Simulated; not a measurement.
# Pr2H4Si4, PBE +U: a self-consistent calculation at fixed positions

Program: an electronic-structure code (development build), plane waves with its own PAW datasets. The cell is a known structure type with other elements put in, at an estimated volume. It was generated, and needn't be a real material.

## Input

Lengths are in Å, energies in eV and positions fractional. Keys for the starting density, mixing and convergence are left out.

```yaml
crystal:
  lattice:
    - [3.82203463, 3.82203463, 0.0]
    - [5.73305144, 1.91101681, -4.81928324]
    - [1.91101681, 5.73305144, -4.81928324]
  atoms:
    - { symbol: Pr, position: [0.0, 0.0, 0.0], spin: 2.0 }
    - { symbol: Pr, position: [0.5, 0.5, 0.5], spin: -2.0 }
    - { symbol: H, position: [0.25, 0.0, 0.5] }
    - { symbol: H, position: [0.75, 0.5, 0.0] }
    - { symbol: H, position: [0.25, 0.5, 0.0] }
    - { symbol: H, position: [0.75, 0.0, 0.5] }
    - { symbol: Si, position: [0.256, 0.122, 0.122] }
    - { symbol: Si, position: [0.756, 0.622, 0.622] }
    - { symbol: Si, position: [0.244, 0.378, 0.378] }
    - { symbol: Si, position: [0.744, 0.878, 0.878] }
kpoints:
  mp_grid: { grid: [5, 4, 4], shift: [0.5, 0.0, 0.0] }
magnetization:
  spin_polarized: true
scf:
  occupations: { method: fermi_dirac }
hamiltonian:
  pseudopotentials: { kind: paw }
  xc: pbe
  hubbard:
    projectors: atomic
    sites: [{ species: Pr, l: f, u: 5.92, j: 0.68 }]
basis:
  ecutwfc: 420
```

## Result

- Free energy: -16471.2417 eV per cell, -1647.1242 eV per atom (its zero depends on the PAW datasets)
- Energy extrapolated to zero smearing: -16471.1839 eV per cell
- Valence electrons: 46
- k-points at the start of the run: 27
- Spin: collinear
- Total spin moment of the cell: about 0.0 μB

Electrons near each atom are the smooth valence density's integral over a sphere (radii in Å: Pr 1.40, H 0.66, Si 1.40). The spheres may overlap, only waves up to 11 Å⁻¹ are summed, and the values aren't ionic charges. The spin moments are the program's own, from other spheres that don't overlap.

| Atom | Electrons | Spin moment, μB |
|---|---|---|
| Pr 1 | 10.54 | 1.97 |
| Pr 2 | 10.54 | -1.97 |
| H 3 | 0.51 | 0.00 |
| H 4 | 0.51 | 0.00 |
| H 5 | 0.51 | 0.00 |
| H 6 | 0.51 | 0.00 |
| Si 7 | 3.33 | 0.00 |
| Si 8 | 3.33 | 0.00 |
| Si 9 | 3.33 | 0.00 |
| Si 10 | 3.33 | 0.00 |

Long-wave Fourier components of the smooth valence density, as its integral over the cell times exp(-iG·r), in electrons:

| h k l | d, Å | Re | Im |
|---|---|---|---|
| 0 1 1 | 4.819 | 15.3 | 0.00 |
| 1 1 2 | 3.553 | 9.03 | 0.00 |
| 1 0 1 | 3.553 | 9.05 | 0.00 |
| 1 1 0 | 3.553 | 9.05 | 0.00 |
| 1 2 1 | 3.553 | 9.03 | 0.00 |
| 2 2 2 | 2.703 | 9.88 | 0.00 |
| 0 1 -1 | 2.703 | 9.80 | 0.00 |
| 1 2 3 | 2.459 | 9.15 | 0.00 |
| 1 3 2 | 2.459 | 9.15 | 0.00 |
| 1 0 -1 | 2.459 | 9.16 | 0.00 |
| 1 -1 0 | 2.459 | 9.16 | 0.00 |
| 0 2 2 | 2.410 | 8.15 | 0.00 |
| 2 3 3 | 2.357 | 9.43 | 0.00 |
| 0 0 2 | 2.357 | 9.42 | 0.00 |

This state isn't known to be the ground state. An open f shell has many self-consistent states, and a run often ends in a higher one.
